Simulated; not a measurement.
# NH3, PBE0: a self-consistent calculation at fixed positions

Program: an electronic-structure code (development build), plane waves with its own PAW datasets. The system is an isolated atom, molecule or cluster in a periodic box.

## Input

Lengths are in Å, energies in eV and positions fractional. Keys for the starting density, mixing and convergence are left out.

```yaml
crystal:
  lattice:
    - [8.808692, 0.0, 0.0]
    - [0.0, 9.742007, 0.0]
    - [0.0, 0.0, 9.881157]
  atoms:
    - { symbol: "N", position: [0.46957649, 0.529327748, 0.492957462] }
    - { symbol: H, position: [0.480005544, 0.424589615, 0.475109758] }
    - { symbol: H, position: [0.53042351, 0.546366368, 0.581389611] }
    - { symbol: H, position: [0.528291481, 0.575410385, 0.418610389] }
kpoints:
  mp_grid: { grid: [1, 1, 1], shift: [0, 0, 0] }
magnetization:
  spin_polarized: false
scf:
  occupations: { method: gaussian, width: 0.1493 }
hamiltonian:
  pseudopotentials: { kind: paw }
  xc: pbe0
basis:
  ecutwfc: 420
```

## Result

- Free energy: -432.7056 eV per cell, -108.1764 eV per atom (its zero depends on the PAW datasets)
- Valence electrons: 8
- k-points at the start of the run: 1
- Spin: not polarised

Electrons near each atom are the smooth valence density's integral over a sphere (radii in Å: N 1.02, H 0.66). The spheres may overlap, only waves up to 11 Å⁻¹ are summed, and the values aren't ionic charges.

| Atom | Electrons |
|---|---|
| N 1 | 5.42 |
| H 2 | 0.93 |
| H 3 | 0.93 |
| H 4 | 0.99 |

Long-wave Fourier components of the smooth valence density, as its integral over the cell times exp(-iG·r), in electrons:

| h k l | d, Å | Re | Im |
|---|---|---|---|
| 0 0 1 | 9.881 | -7.48 | -0.35 |
| 0 1 0 | 9.742 | -7.38 | 1.21 |
| 1 0 0 | 8.809 | -7.39 | -0.87 |
| 0 1 1 | 6.937 | 6.95 | -0.80 |
| 0 1 -1 | 6.937 | 6.86 | -1.40 |
| 1 0 1 | 6.575 | 6.86 | 1.18 |
| 1 0 -1 | 6.575 | 6.98 | 0.53 |
| 1 1 0 | 6.534 | 6.91 | -0.30 |
| 1 -1 0 | 6.534 | 6.74 | 1.93 |
| 1 1 1 | 5.450 | -6.48 | -0.06 |
| 1 1 -1 | 5.450 | -6.50 | 0.49 |
| 1 -1 1 | 5.450 | -6.21 | -2.10 |
| 1 -1 -1 | 5.450 | -6.41 | -1.52 |
| 0 0 2 | 4.941 | 6.13 | 0.62 |

This state isn't known to be the ground state.
